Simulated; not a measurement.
# YbO2H4, PBE: a self-consistent calculation at fixed positions

Program: an electronic-structure code (development build), plane waves with its own PAW datasets. The system is an isolated atom, molecule or cluster in a periodic box.

## Input

Lengths are in Å, energies in eV and positions fractional. Keys for the starting density, mixing and convergence are left out.

```yaml
crystal:
  lattice:
    - [9.327056, 0.0, 0.0]
    - [0.0, 14.631779, 0.0]
    - [0.0, 0.0, 11.950431]
  atoms:
    - { symbol: Yb, position: [0.485580084, 0.526999753, 0.378984899] }
    - { symbol: O, position: [0.495386751, 0.361783113, 0.433805226] }
    - { symbol: H, position: [0.505809166, 0.339210588, 0.510198992] }
    - { symbol: H, position: [0.489048917, 0.309533987, 0.384202726] }
    - { symbol: O, position: [0.504607219, 0.626176233, 0.543876179] }
    - { symbol: H, position: [0.514419916, 0.60459065, 0.621015101] }
    - { symbol: H, position: [0.500901692, 0.690466013, 0.543144413] }
kpoints:
  mp_grid: { grid: [1, 1, 1], shift: [0.0, 0.0, 0.0] }
magnetization:
  spin_polarized: false
scf:
  occupations: { method: gaussian, width: 0.1651 }
  lower_state_search: "off"
hamiltonian:
  pseudopotentials: { kind: paw }
  xc: pbe
basis:
  ecutwfc: 420
```

## Result

- Free energy: -14992.3284 eV per cell, -2141.7612 eV per atom (its zero depends on the PAW datasets)
- Energy extrapolated to zero smearing: -14992.3284 eV per cell
- Valence electrons: 40
- k-points at the start of the run: 1
- Spin: not polarised

Electrons near each atom are the smooth valence density's integral over a sphere (radii in Å: Yb 1.40, O 0.95, H 0.66). The spheres may overlap, only waves up to 11 Å⁻¹ are summed, and the values aren't ionic charges.

| Atom | Electrons |
|---|---|
| Yb 1 | 21.99 |
| O 2 | 5.97 |
| H 3 | 1.02 |
| H 4 | 1.04 |
| O 5 | 6.00 |
| H 6 | 1.01 |
| H 7 | 1.11 |

Long-wave Fourier components of the smooth valence density, as its integral over the cell times exp(-iG·r), in electrons:

| h k l | d, Å | Re | Im |
|---|---|---|---|
| 0 1 0 | 14.632 | -33.2 | 3.49 |
| 0 0 1 | 11.950 | -31.1 | -16.6 |
| 1 0 0 | 9.327 | -37.7 | -2.01 |
| 0 1 1 | 9.256 | 23.9 | 13.1 |
| 0 1 -1 | 9.256 | 26.5 | -18.1 |
| 1 1 0 | 7.865 | 31.4 | -1.34 |
| 1 -1 0 | 7.865 | 31.4 | 5.20 |
| 1 0 1 | 7.353 | 27.9 | 17.1 |
| 1 0 -1 | 7.353 | 31.0 | -14.3 |
| 0 2 0 | 7.316 | 18.6 | -7.50 |
| 1 1 1 | 6.570 | -21.2 | -13.9 |
| 1 1 -1 | 6.570 | -26.7 | 16.0 |
| 1 -1 1 | 6.570 | -23.9 | -18.3 |
| 1 -1 -1 | 6.570 | -24.2 | 10.8 |

This state isn't known to be the ground state.
